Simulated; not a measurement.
# Ga12Os4, PBEsol: a self-consistent calculation at fixed positions

Program: an electronic-structure code (development build), plane waves with its own PAW datasets. The cell is a known structure type with other elements put in, at an estimated volume. It was generated, and needn't be a real material.

## Input

Lengths are in Å, energies in eV and positions fractional. Keys for the starting density, mixing and convergence are left out.

```yaml
crystal:
  lattice:
    - [6.380307, 0.0, 0.0]
    - [0.0, 6.380307, 0.0]
    - [0.0, 0.0, 6.706457]
  atoms:
    - { symbol: Ga, position: [0.0, 0.5, 0.0] }
    - { symbol: Ga, position: [0.0, 0.5, 0.5] }
    - { symbol: Ga, position: [0.5, 0.0, 0.5] }
    - { symbol: Ga, position: [0.5, 0.0, 0.0] }
    - { symbol: Os, position: [0.35, 0.35, 0.0] }
    - { symbol: Os, position: [0.15, 0.85, 0.5] }
    - { symbol: Os, position: [0.65, 0.65, 0.0] }
    - { symbol: Os, position: [0.85, 0.15, 0.5] }
    - { symbol: Ga, position: [0.155, 0.155, 0.25] }
    - { symbol: Ga, position: [0.345, 0.655, 0.75] }
    - { symbol: Ga, position: [0.845, 0.845, 0.25] }
    - { symbol: Ga, position: [0.655, 0.345, 0.75] }
    - { symbol: Ga, position: [0.655, 0.345, 0.25] }
    - { symbol: Ga, position: [0.845, 0.845, 0.75] }
    - { symbol: Ga, position: [0.345, 0.655, 0.25] }
    - { symbol: Ga, position: [0.155, 0.155, 0.75] }
kpoints:
  mp_grid: { grid: [3, 3, 3], shift: [0.0, 0.0, 0.0] }
magnetization:
  spin_polarized: false
scf:
  occupations: { method: fermi_dirac }
  lower_state_search: "off"
hamiltonian:
  pseudopotentials: { kind: paw }
  xc: pbesol
basis:
  ecutwfc: 420
```

## Result

- Free energy: -89925.9526 eV per cell, -5620.3720 eV per atom (its zero depends on the PAW datasets)
- Energy extrapolated to zero smearing: -89925.9245 eV per cell
- Valence electrons: 220
- k-points at the start of the run: 6
- Spin: not polarised

Electrons near each atom are the smooth valence density's integral over a sphere (radii in Å: Ga 1.40, Os 1.40). The spheres may overlap, only waves up to 11 Å⁻¹ are summed, and the values aren't ionic charges.

| Atom | Electrons |
|---|---|
| Ga 1 | 12.21 |
| Ga 2 | 12.21 |
| Ga 3 | 12.21 |
| Ga 4 | 12.21 |
| Os 5 | 15.30 |
| Os 6 | 15.30 |
| Os 7 | 15.30 |
| Os 8 | 15.30 |
| Ga 9 | 12.25 |
| Ga 10 | 12.25 |
| Ga 11 | 12.25 |
| Ga 12 | 12.25 |
| Ga 13 | 12.25 |
| Ga 14 | 12.25 |
| Ga 15 | 12.25 |
| Ga 16 | 12.25 |

Long-wave Fourier components of the smooth valence density, as its integral over the cell times exp(-iG·r), in electrons:

| h k l | d, Å | Re | Im |
|---|---|---|---|
| 0 1 1 | 4.623 | -29.5 | 0.00 |
| 0 1 -1 | 4.623 | -29.5 | 0.00 |
| 1 0 1 | 4.623 | -29.5 | 0.00 |
| 1 0 -1 | 4.623 | -29.5 | 0.00 |
| 1 1 0 | 4.512 | 1.01 | 0.00 |
| 1 -1 0 | 4.512 | 1.01 | 0.00 |
| 1 1 1 | 3.743 | -29.2 | 0.00 |
| 1 1 -1 | 3.743 | -29.2 | 0.00 |
| 1 -1 1 | 3.743 | 29.2 | 0.00 |
| 1 -1 -1 | 3.743 | 29.2 | 0.00 |
| 0 0 2 | 3.353 | 1.98 | 0.00 |
| 0 2 0 | 3.190 | -2.48 | 0.00 |
| 2 0 0 | 3.190 | -2.48 | 0.00 |
| 1 2 0 | 2.853 | -27.7 | 0.00 |

This state isn't known to be the ground state.
